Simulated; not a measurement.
# Mg3Sn3Cu3Rb2Na2S2, a composed functional: a self-consistent calculation at fixed positions

Program: an electronic-structure code (development build), plane waves with its own PAW datasets. The cell is a stack of two films. It was generated, and needn't be a real material.

## Input

Lengths are in Å, energies in eV and positions fractional. Keys for the starting density, mixing and convergence are left out.

```yaml
crystal:
  lattice:
    - [4.652303, -0.006868, -0.015413]
    - [-0.010406, 7.146609, 0.102779]
    - [-0.040618, 0.178774, 12.306309]
  atoms:
    - { symbol: Mg, position: [0.685975, 0.702431, 0.075238] }
    - { symbol: Mg, position: [0.190656, 0.224327, 0.230073] }
    - { symbol: Mg, position: [0.693134, 0.706978, 0.398722] }
    - { symbol: Sn, position: [0.223359, 0.457212, 0.081094] }
    - { symbol: Sn, position: [0.700048, 0.963462, 0.243092] }
    - { symbol: Sn, position: [0.225292, 0.446815, 0.407407] }
    - { symbol: Cu, position: [0.720229, 0.212282, 0.077016], spin: 1.0 }
    - { symbol: Cu, position: [0.198672, 0.720912, 0.233548], spin: 1.0 }
    - { symbol: Cu, position: [0.714015, 0.218256, 0.412872], spin: 1.0 }
    - { symbol: Rb, position: [0.203165, 0.250532, 0.852375] }
    - { symbol: Rb, position: [0.718215, 0.951614, 0.646527] }
    - { symbol: Na, position: [0.205824, 0.565616, 0.626422] }
    - { symbol: Na, position: [0.726818, 0.601706, 0.861782] }
    - { symbol: S, position: [0.189116, 0.797123, 0.848829] }
    - { symbol: S, position: [0.679056, 0.386978, 0.644217] }
kpoints:
  mp_grid: { grid: [4, 3, 2], shift: [0.0, 0.5, 0.0] }
magnetization:
  spin_polarized: true
scf:
  occupations: { method: fermi_dirac, width: 0.0718 }
hamiltonian:
  pseudopotentials: { kind: paw }
  xc:
    exchange: { pbe: { weight: 1.0, kappa: 1.252, mu: 0.1251 } }
    correlation: pbe
basis:
  ecutwfc: 420
```

## Result

- Free energy: -54464.0665 eV per cell, -3630.9378 eV per atom (its zero depends on the PAW datasets)
- Energy extrapolated to zero smearing: -54464.0326 eV per cell
- Valence electrons: 177
- k-points at the start of the run: 14
- Spin: collinear, with every site's spin moment under 0.01 μB

Electrons near each atom are the smooth valence density's integral over a sphere (radii in Å: Mg 1.40, Sn 1.40, Cu 1.40, Rb 1.40, Na 1.40, S 1.32). The spheres may overlap, only waves up to 11 Å⁻¹ are summed, and the values aren't ionic charges.

| Atom | Electrons |
|---|---|
| Mg 1 | 8.80 |
| Mg 2 | 9.05 |
| Mg 3 | 8.87 |
| Sn 4 | 12.37 |
| Sn 5 | 12.35 |
| Sn 6 | 12.23 |
| Cu 7 | 18.20 |
| Cu 8 | 18.29 |
| Cu 9 | 18.15 |
| Rb 10 | 7.49 |
| Rb 11 | 7.47 |
| Na 12 | 8.39 |
| Na 13 | 8.36 |
| S 14 | 5.18 |
| S 15 | 5.20 |

Long-wave Fourier components of the smooth valence density, as its integral over the cell times exp(-iG·r), in electrons:

| h k l | d, Å | Re | Im |
|---|---|---|---|
| 0 0 1 | 12.302 | 4.95 | -48.5 |
| 0 1 0 | 7.144 | -20.5 | -8.93 |
| 0 1 1 | 6.257 | -3.67 | -4.09 |
| 0 0 2 | 6.151 | -9.40 | -3.86 |
| 0 1 -1 | 6.102 | 4.04 | 7.77 |
| 0 1 2 | 4.729 | -15.3 | -25.6 |
| 1 0 0 | 4.652 | -3.20 | 13.5 |
| 0 1 -2 | 4.596 | -18.3 | -22.2 |
| 1 0 -1 | 4.361 | 2.94 | -3.98 |
| 1 0 1 | 4.342 | 2.13 | -2.40 |
| 0 0 3 | 4.101 | -1.23 | -19.4 |
| 1 -1 0 | 3.904 | -20.6 | 32.0 |
| 1 1 0 | 3.894 | 7.47 | 36.3 |
| 1 -1 -1 | 3.744 | -12.0 | -23.6 |

This state isn't known to be the ground state.
